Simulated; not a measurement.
# Sr2Mo2O8, r2SCAN: a self-consistent calculation at fixed positions

Program: an electronic-structure code (development build), plane waves with its own PAW datasets. The cell is strained, with displaced atoms. It was generated, and needn't be a real material.

## Input

Lengths are in Å, energies in eV and positions fractional. Keys for the starting density, mixing and convergence are left out.

```yaml
crystal:
  lattice:
    - [0.076994, 5.490103, -0.067705]
    - [5.459578, 0.076994, -0.154635]
    - [2.940731, 2.859052, -6.033043]
  atoms:
    - { symbol: Sr, position: [0.90563, 0.615789, 0.749099] }
    - { symbol: Sr, position: [0.125167, 0.389045, 0.226275] }
    - { symbol: Mo, position: [0.382564, 0.118236, 0.747221] }
    - { symbol: Mo, position: [0.625585, 0.866628, 0.247873] }
    - { symbol: O, position: [0.16826, 0.27924, 0.915144] }
    - { symbol: O, position: [0.800574, 0.928264, 0.402836] }
    - { symbol: O, position: [0.404476, 0.796886, 0.917786] }
    - { symbol: O, position: [0.315838, 0.671427, 0.406224] }
    - { symbol: O, position: [0.853256, 0.720416, 0.096588] }
    - { symbol: O, position: [0.21767, 0.06785, 0.591922] }
    - { symbol: O, position: [0.55015, 0.18386, 0.084871] }
    - { symbol: O, position: [0.696169, 0.336739, 0.585151] }
kpoints:
  mp_grid: { grid: [4, 4, 3], shift: [0.0, 0.0, 0.5] }
magnetization:
  spin_polarized: false
scf:
  occupations: { method: fermi_dirac, width: 0.011 }
  lower_state_search: "off"
hamiltonian:
  pseudopotentials: { kind: paw }
  xc: r2scan
basis:
  ecutwfc: 500
```

## Result

- Free energy: -21605.4184 eV per cell, -1800.4515 eV per atom (its zero depends on the PAW datasets)
- Energy extrapolated to zero smearing: -21605.4184 eV per cell
- Valence electrons: 96
- k-points at the start of the run: 26
- Spin: not polarised

Electrons near each atom are the smooth valence density's integral over a sphere (radii in Å: Sr 1.40, Mo 1.40, O 0.95). The spheres may overlap, only waves up to 11 Å⁻¹ are summed, and the values aren't ionic charges.

| Atom | Electrons |
|---|---|
| Sr 1 | 8.01 |
| Sr 2 | 8.08 |
| Mo 3 | 14.43 |
| Mo 4 | 14.51 |
| O 5 | 5.75 |
| O 6 | 5.68 |
| O 7 | 5.88 |
| O 8 | 5.89 |
| O 9 | 5.83 |
| O 10 | 5.73 |
| O 11 | 5.77 |
| O 12 | 5.79 |

Long-wave Fourier components of the smooth valence density, as its integral over the cell times exp(-iG·r), in electrons:

| h k l | d, Å | Re | Im |
|---|---|---|---|
| 0 0 1 | 5.913 | 1.40 | -0.80 |
| 0 1 1 | 5.061 | 11.4 | -0.14 |
| 1 0 1 | 5.024 | 12.1 | -2.06 |
| 1 0 0 | 4.933 | -9.34 | -2.48 |
| 0 1 0 | 4.847 | 10.5 | 1.26 |
| 1 1 1 | 3.921 | -2.10 | 1.91 |
| 1 -1 0 | 3.816 | -2.09 | -1.31 |
| 1 1 2 | 3.359 | 28.6 | 3.08 |
| 0 1 2 | 3.284 | -13.1 | -1.11 |
| 1 -1 -1 | 3.241 | -27.3 | 3.20 |
| 1 0 2 | 3.239 | 10.4 | -1.49 |
| 1 1 0 | 3.184 | -25.8 | 1.02 |
| 1 -1 1 | 3.173 | 26.2 | -1.67 |
| 1 0 -1 | 3.166 | -12.8 | -2.13 |

This state isn't known to be the ground state.
